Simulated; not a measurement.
# Te3, r2SCAN: a self-consistent calculation at fixed positions

Program: an electronic-structure code (development build), plane waves with its own PAW datasets. The cell matches entry 1011098 of the Crystallography Open Database, at 0.989 times its volume per atom.

## Input

Lengths are in Å, energies in eV and positions fractional. Keys for the starting density, mixing and convergence are left out.

```yaml
crystal:
  lattice:
    - [4.43744123, 0.0, 0.0]
    - [-2.21872062, 3.84293968, 0.0]
    - [0.0, 0.0, 5.90197617]
  atoms:
    - { symbol: Te, position: [0.269, 0.0, 0.3333] }
    - { symbol: Te, position: [0.0, 0.269, 0.66663] }
    - { symbol: Te, position: [0.731, 0.731, 0.99997] }
kpoints:
  mp_grid: { grid: [5, 5, 3], shift: [0.0, 0.0, 0.0] }
magnetization:
  spin_polarized: false
scf:
  occupations: { method: tetrahedron }
  lower_state_search: "off"
hamiltonian:
  pseudopotentials: { kind: paw }
  xc: r2scan
basis:
  ecutwfc: 500
```

## Result

- Free energy: -20984.4281 eV per cell, -6994.8094 eV per atom (its zero depends on the PAW datasets)
- Valence electrons: 48
- k-points at the start of the run: 12
- Spin: not polarised

Electrons near each atom are the smooth valence density's integral over a sphere (radii in Å: Te 1.40). The spheres may overlap, only waves up to 11 Å⁻¹ are summed, and the values aren't ionic charges.

| Atom | Electrons |
|---|---|
| Te 1 | 14.00 |
| Te 2 | 14.00 |
| Te 3 | 14.00 |

Long-wave Fourier components of the smooth valence density, as its integral over the cell times exp(-iG·r), in electrons:

| h k l | d, Å | Re | Im |
|---|---|---|---|
| 1 0 0 | 3.843 | 8.49 | 0.00 |
| 0 1 0 | 3.843 | 8.49 | 0.00 |
| 1 -1 0 | 3.843 | 8.49 | 0.00 |
| 1 0 1 | 3.220 | -14.1 | 24.3 |
| 1 0 -1 | 3.220 | 2.96 | 5.12 |
| 0 1 1 | 3.220 | 2.96 | 5.12 |
| 0 1 -1 | 3.220 | -14.1 | 24.4 |
| 1 -1 1 | 3.220 | -5.91 | 0.00 |
| 1 -1 -1 | 3.220 | 28.1 | -0.01 |
| 0 1 2 | 2.341 | -10.4 | 17.9 |
| 0 1 -2 | 2.341 | 2.26 | 3.91 |
| 1 0 2 | 2.341 | 2.26 | 3.91 |
| 1 0 -2 | 2.341 | -10.3 | 17.9 |
| 1 -1 2 | 2.341 | 20.7 | 0.01 |

This state isn't known to be the ground state.
